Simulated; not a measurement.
# Mg2Sb2Sr, r2SCAN: a self-consistent calculation at fixed positions

Program: an electronic-structure code (development build), plane waves with its own PAW datasets. The cell is a slab in vacuum. It was generated, and needn't be a real material.

## Input

Lengths are in Å, energies in eV and positions fractional. Keys for the starting density, mixing and convergence are left out.

```yaml
crystal:
  lattice:
    - [9.133748, 0.0, 0.0]
    - [1.220446, 4.511728, 0.0]
    - [0.0, 0.0, 19.18368835]
  atoms:
    - { symbol: Mg, position: [0.469096, 0.007377, 0.55691524] }
    - { symbol: Mg, position: [0.337592, 0.572211, 0.44308476] }
    - { symbol: Sb, position: [0.174355, 0.150008, 0.48852612] }
    - { symbol: Sb, position: [0.615851, 0.426319, 0.51498518] }
    - { symbol: Sr, position: [0.896438, 0.809641, 0.50072763] }
kpoints:
  mp_grid: { grid: [2, 4, 1], shift: [0.0, 0.5, 0.0] }
magnetization:
  spin_polarized: false
scf:
  occupations: { method: fermi_dirac }
  lower_state_search: "off"
hamiltonian:
  pseudopotentials: { kind: paw }
  xc: r2scan
efield:
  axis: 3
  dipole_correction: true
basis:
  ecutwfc: 500
```

## Result

- Free energy: -20408.1842 eV per cell, -4081.6368 eV per atom (its zero depends on the PAW datasets)
- Energy extrapolated to zero smearing: -20408.1841 eV per cell
- Valence electrons: 60
- k-points at the start of the run: 4
- Spin: not polarised

Electrons near each atom are the smooth valence density's integral over a sphere (radii in Å: Mg 1.40, Sb 1.40, Sr 1.40). The spheres may overlap, only waves up to 11 Å⁻¹ are summed, and the values aren't ionic charges.

| Atom | Electrons |
|---|---|
| Mg 1 | 8.80 |
| Mg 2 | 8.77 |
| Sb 3 | 13.19 |
| Sb 4 | 13.23 |
| Sr 5 | 7.93 |

Long-wave Fourier components of the smooth valence density, as its integral over the cell times exp(-iG·r), in electrons:

| h k l | d, Å | Re | Im |
|---|---|---|---|
| 0 0 1 | 19.184 | -57.7 | 0.37 |
| 0 0 2 | 9.592 | 51.4 | -0.70 |
| 1 0 0 | 8.817 | -11.2 | -7.69 |
| 1 0 1 | 8.011 | 6.32 | 4.16 |
| 1 0 -1 | 8.011 | 14.2 | 9.97 |
| 1 0 2 | 6.491 | -0.35 | 0.08 |
| 1 0 -2 | 6.491 | -14.9 | -10.7 |
| 0 0 3 | 6.395 | -42.4 | 0.96 |
| 1 0 3 | 5.176 | -5.81 | -4.37 |
| 1 0 -3 | 5.176 | 13.5 | 9.98 |
| 0 0 4 | 4.796 | 32.3 | -1.13 |
| 1 1 0 | 4.524 | 3.17 | -4.29 |
| 0 1 0 | 4.512 | -0.45 | -5.67 |
| 2 0 0 | 4.408 | 0.01 | -4.83 |

This state isn't known to be the ground state.
